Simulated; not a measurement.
# Eu2Ag8Sb4, revPBE: a self-consistent calculation at fixed positions

Program: an electronic-structure code (development build), plane waves with its own PAW datasets. The cell is a slab in vacuum. It was generated, and needn't be a real material.

## Input

Lengths are in Å, energies in eV and positions fractional. Keys for the starting density, mixing and convergence are left out.

```yaml
crystal:
  lattice:
    - [4.869561, 0.0, 0.0]
    - [-2.323036, 8.109997, 0.0]
    - [0.0, 0.0, 24.44594005]
  atoms:
    - { symbol: Eu, position: [0.944831, 0.976532, 0.347706] }
    - { symbol: Eu, position: [0.476594, 0.104269, 0.50665422] }
    - { symbol: Ag, position: [0.792429, 0.516321, 0.4778848] }
    - { symbol: Ag, position: [0.222079, 0.57835, 0.652294] }
    - { symbol: Ag, position: [0.720206, 0.585157, 0.3750273] }
    - { symbol: Ag, position: [0.295319, 0.697932, 0.53608446] }
    - { symbol: Ag, position: [0.180653, 0.341648, 0.43231739] }
    - { symbol: Ag, position: [0.684839, 0.409181, 0.60525196] }
    - { symbol: Ag, position: [0.333628, 0.722607, 0.4076624] }
    - { symbol: Ag, position: [0.848011, 0.791108, 0.58213486] }
    - { symbol: Sb, position: [0.848852, 0.824632, 0.47621098] }
    - { symbol: Sb, position: [0.444765, 0.919829, 0.62934104] }
    - { symbol: Sb, position: [0.612637, 0.277511, 0.38184736] }
    - { symbol: Sb, position: [0.061526, 0.332772, 0.54846709] }
kpoints:
  mp_grid: { grid: [4, 3, 1], shift: [0.0, 0.0, 0.0] }
magnetization:
  spin_polarized: false
scf:
  occupations: { method: fermi_dirac }
  lower_state_search: "off"
hamiltonian:
  pseudopotentials: { kind: paw }
  xc: revpbe
efield:
  axis: 3
  dipole_correction: true
  amplitude: -0.039
basis:
  ecutwfc: 420
```

## Result

- Free energy: -104266.4697 eV per cell, -7447.6050 eV per atom (its zero depends on the PAW datasets)
- Energy extrapolated to zero smearing: -104265.5188 eV per cell
- Valence electrons: 246
- k-points at the start of the run: 7
- Spin: not polarised

Electrons near each atom are the smooth valence density's integral over a sphere (radii in Å: Eu 1.40, Ag 1.40, Sb 1.40). The spheres may overlap, only waves up to 11 Å⁻¹ are summed, and the values aren't ionic charges.

| Atom | Electrons |
|---|---|
| Eu 1 | 14.67 |
| Eu 2 | 14.70 |
| Ag 3 | 18.18 |
| Ag 4 | 17.90 |
| Ag 5 | 18.20 |
| Ag 6 | 18.08 |
| Ag 7 | 18.07 |
| Ag 8 | 18.01 |
| Ag 9 | 18.01 |
| Ag 10 | 18.11 |
| Sb 11 | 13.23 |
| Sb 12 | 13.02 |
| Sb 13 | 13.23 |
| Sb 14 | 13.19 |

Long-wave Fourier components of the smooth valence density, as its integral over the cell times exp(-iG·r), in electrons:

| h k l | d, Å | Re | Im |
|---|---|---|---|
| 0 0 1 | 24.446 | -202 | -3.51 |
| 0 0 2 | 12.223 | 98.6 | 5.09 |
| 0 0 3 | 8.149 | 1.92 | -3.77 |
| 0 1 0 | 8.110 | -41.5 | 32.8 |
| 0 1 1 | 7.697 | 25.6 | -31.4 |
| 0 1 -1 | 7.697 | 44.6 | -18.9 |
| 0 1 2 | 6.758 | -6.04 | 9.91 |
| 0 1 -2 | 6.758 | -31.5 | 5.98 |
| 0 0 4 | 6.112 | -49.8 | -0.09 |
| 0 1 3 | 5.748 | -9.58 | 18.2 |
| 0 1 -3 | 5.748 | 8.49 | -4.66 |
| 0 0 5 | 4.889 | 39.0 | 4.93 |
| 0 1 4 | 4.881 | 18.2 | -31.9 |
| 0 1 -4 | 4.881 | 12.0 | 11.1 |

This state isn't known to be the ground state.
